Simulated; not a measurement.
# Ag2K3F8, r2SCAN: a self-consistent calculation at fixed positions

Program: an electronic-structure code (development build), plane waves with its own PAW datasets. The cell is a crystal's, with a point defect. It was generated, and needn't be a real material.

## Input

Lengths are in Å, energies in eV and positions fractional. Keys for the starting density, mixing and convergence are left out.

```yaml
crystal:
  lattice:
    - [6.269819, -0.024954, -0.02479]
    - [3.160405, -6.418673, -0.06165]
    - [0.025809, -0.050191, -6.637656]
  atoms:
    - { symbol: Ag, position: [0.497016, 0.003175, 0.495029] }
    - { symbol: Ag, position: [0.001335, 0.999765, 0.993467] }
    - { symbol: K, position: [0.140756, 0.712731, 0.484801] }
    - { symbol: K, position: [0.8619, 0.283976, 0.521651] }
    - { symbol: K, position: [0.643719, 0.714651, 0.020589] }
    - { symbol: F, position: [0.665451, 0.675058, 0.422835] }
    - { symbol: F, position: [0.837943, 0.320992, 0.927118] }
    - { symbol: F, position: [0.339451, 0.32406, 0.573083] }
    - { symbol: F, position: [0.163624, 0.672757, 0.071723] }
    - { symbol: F, position: [0.272875, 0.956408, 0.755375] }
    - { symbol: F, position: [0.208528, 0.063067, 0.252675] }
    - { symbol: F, position: [0.726024, 0.053996, 0.247929] }
    - { symbol: F, position: [0.773956, 0.945668, 0.747747] }
kpoints:
  mp_grid: { grid: [3, 3, 3], shift: [0.5, 0.5, 0.0] }
magnetization:
  spin_polarized: false
scf:
  occupations: { method: fermi_dirac }
  lower_state_search: "off"
hamiltonian:
  pseudopotentials: { kind: paw }
  xc: r2scan
basis:
  ecutwfc: 500
```

## Result

- Free energy: -26316.2131 eV per cell, -2024.3241 eV per atom (its zero depends on the PAW datasets)
- Energy extrapolated to zero smearing: -26316.1387 eV per cell
- Valence electrons: 121
- k-points at the start of the run: 14
- Spin: not polarised

Electrons near each atom are the smooth valence density's integral over a sphere (radii in Å: Ag 1.40, K 1.40, F 0.96). The spheres may overlap, only waves up to 11 Å⁻¹ are summed, and the values aren't ionic charges.

| Atom | Electrons |
|---|---|
| Ag 1 | 17.73 |
| Ag 2 | 17.74 |
| K 3 | 7.81 |
| K 4 | 7.82 |
| K 5 | 7.81 |
| F 6 | 6.66 |
| F 7 | 6.65 |
| F 8 | 6.64 |
| F 9 | 6.62 |
| F 10 | 6.65 |
| F 11 | 6.63 |
| F 12 | 6.63 |
| F 13 | 6.64 |

Long-wave Fourier components of the smooth valence density, as its integral over the cell times exp(-iG·r), in electrons:

| h k l | d, Å | Re | Im |
|---|---|---|---|
| 0 0 1 | 6.637 | -7.30 | -0.63 |
| 0 1 0 | 6.405 | 42.1 | 6.02 |
| 1 1 0 | 5.649 | 4.14 | -5.57 |
| 1 0 0 | 5.614 | 5.50 | 5.32 |
| 0 1 1 | 4.644 | 5.67 | 7.52 |
| 0 1 -1 | 4.574 | -2.63 | 6.06 |
| 1 1 1 | 4.331 | 30.7 | -3.96 |
| 1 0 1 | 4.287 | 29.4 | 6.22 |
| 1 0 -1 | 4.286 | 29.7 | 3.85 |
| 1 1 -1 | 4.273 | 29.9 | -6.51 |
| 1 2 0 | 3.542 | -5.97 | -3.31 |
| 1 -1 0 | 3.517 | -3.74 | 2.40 |
| 0 0 2 | 3.318 | 33.3 | 0.64 |
| 0 2 0 | 3.203 | 15.6 | -4.23 |

This state isn't known to be the ground state.
